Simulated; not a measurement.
# S2, PBE: a self-consistent calculation at fixed positions

Program: an electronic-structure code (development build), plane waves with its own PAW datasets. The system is an isolated atom, molecule or cluster in a periodic box.

## Input

Lengths are in Å, energies in eV and positions fractional. Keys for the starting density, mixing and convergence are left out.

```yaml
crystal:
  lattice:
    - [8.857871, 0.0, 0.0]
    - [0.0, 6.636272, 0.0]
    - [0.0, 0.0, 10.661986]
  atoms:
    - { symbol: S, position: [0.820345, 0.378904, 0.008805] }
    - { symbol: S, position: [0.638162, 0.381894, 0.120609] }
kpoints:
  mp_grid: { grid: [1, 1, 1], shift: [0.0, 0.0, 0.0] }
magnetization:
  spin_polarized: false
scf:
  occupations: { method: fermi_dirac }
  lower_state_search: "off"
hamiltonian:
  pseudopotentials: { kind: paw }
  xc: pbe
basis:
  ecutwfc: 420
```

## Result

- Free energy: -1802.4998 eV per cell, -901.2499 eV per atom (its zero depends on the PAW datasets)
- Energy extrapolated to zero smearing: -1802.3612 eV per cell
- Valence electrons: 12
- k-points at the start of the run: 1
- Spin: not polarised

Electrons near each atom are the smooth valence density's integral over a sphere (radii in Å: S 1.32). The spheres may overlap, only waves up to 11 Å⁻¹ are summed, and the values aren't ionic charges.

| Atom | Electrons |
|---|---|
| S 1 | 5.17 |
| S 2 | 5.17 |

Long-wave Fourier components of the smooth valence density, as its integral over the cell times exp(-iG·r), in electrons:

| h k l | d, Å | Re | Im |
|---|---|---|---|
| 0 0 1 | 10.662 | 9.65 | -4.15 |
| 1 0 0 | 8.858 | -1.19 | 9.06 |
| 1 0 1 | 6.813 | 2.68 | 9.44 |
| 1 0 -1 | 6.813 | -3.16 | 5.30 |
| 0 1 0 | 6.636 | -7.28 | -6.81 |
| 0 1 1 | 5.634 | -8.20 | -2.95 |
| 0 1 -1 | 5.634 | -3.52 | -8.03 |
| 0 0 2 | 5.331 | 4.77 | -5.05 |
| 1 1 0 | 5.311 | 5.91 | -4.87 |
| 1 -1 0 | 5.311 | -4.41 | -6.16 |
| 1 1 1 | 4.754 | 3.75 | -7.29 |
| 1 1 -1 | 4.754 | 5.01 | -1.45 |
| 1 -1 1 | 4.754 | -6.99 | -4.22 |
| 1 -1 -1 | 4.754 | -1.08 | -4.98 |

This state isn't known to be the ground state.
